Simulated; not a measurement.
# P4K4Pd2, a composed functional: a self-consistent calculation at fixed positions

Program: an electronic-structure code (development build), plane waves with its own PAW datasets. The cell matches entry 7221367 of the Crystallography Open Database, at 0.998 times its volume per atom.

## Input

Lengths are in Å, energies in eV and positions fractional. Keys for the starting density, mixing and convergence are left out.

```yaml
crystal:
  lattice:
    - [3.17493337, 6.94338695, 0.0]
    - [3.17493337, -6.94338695, 0.0]
    - [0.0, 0.0, -5.89523428]
  atoms:
    - { symbol: P, position: [0.2822, 0.0586, 0.75] }
    - { symbol: P, position: [0.7178, 0.9414, 0.25] }
    - { symbol: P, position: [0.0586, 0.2822, 0.25] }
    - { symbol: P, position: [0.9414, 0.7178, 0.75] }
    - { symbol: K, position: [0.4194, 0.5806, 0.75] }
    - { symbol: K, position: [0.5806, 0.4194, 0.25] }
    - { symbol: Pd, position: [0.0, 0.0, 0.0] }
    - { symbol: Pd, position: [0.0, 0.0, 0.5] }
    - { symbol: K, position: [0.7118, 0.2882, 0.75] }
    - { symbol: K, position: [0.2882, 0.7118, 0.25] }
kpoints:
  mp_grid: { grid: [3, 3, 3], shift: [0.5, 0.5, 0.5] }
magnetization:
  spin_polarized: false
scf:
  occupations: { method: gaussian, width: 0.2022 }
  lower_state_search: "off"
hamiltonian:
  pseudopotentials: { kind: paw }
  xc: { exchange: { pbe: 0.71, slater: 0.29 }, correlation: lyp }
basis:
  ecutwfc: 420
```

## Result

- Free energy: -22895.6463 eV per cell, -2289.5646 eV per atom (its zero depends on the PAW datasets)
- Energy extrapolated to zero smearing: -22895.6461 eV per cell
- Valence electrons: 92
- k-points at the start of the run: 8
- Spin: not polarised

Electrons near each atom are the smooth valence density's integral over a sphere (radii in Å: P 1.39, K 1.40, Pd 1.40). The spheres may overlap, only waves up to 11 Å⁻¹ are summed, and the values aren't ionic charges.

| Atom | Electrons |
|---|---|
| P 1 | 4.81 |
| P 2 | 4.81 |
| P 3 | 4.81 |
| P 4 | 4.81 |
| K 5 | 7.83 |
| K 6 | 7.83 |
| Pd 7 | 17.51 |
| Pd 8 | 17.51 |
| K 9 | 8.07 |
| K 10 | 8.07 |

Long-wave Fourier components of the smooth valence density, as its integral over the cell times exp(-iG·r), in electrons:

| h k l | d, Å | Re | Im |
|---|---|---|---|
| 1 -1 0 | 6.943 | 30.3 | 0.00 |
| 0 1 0 | 5.775 | 21.2 | 0.00 |
| 1 0 0 | 5.775 | 21.2 | 0.00 |
| 1 -1 1 | 4.494 | 7.73 | 0.00 |
| 1 -1 -1 | 4.494 | -7.73 | 0.00 |
| 0 1 1 | 4.125 | 2.62 | 0.00 |
| 0 1 -1 | 4.125 | -2.62 | 0.00 |
| 1 0 1 | 4.125 | -2.62 | 0.00 |
| 1 0 -1 | 4.125 | 2.62 | 0.00 |
| 1 -2 0 | 3.740 | 31.5 | 0.00 |
| 2 -1 0 | 3.740 | 31.5 | 0.00 |
| 2 -2 0 | 3.472 | 18.4 | 0.00 |
| 1 1 0 | 3.175 | 40.3 | 0.00 |
| 1 -2 1 | 3.158 | 21.5 | 0.00 |

This state isn't known to be the ground state.
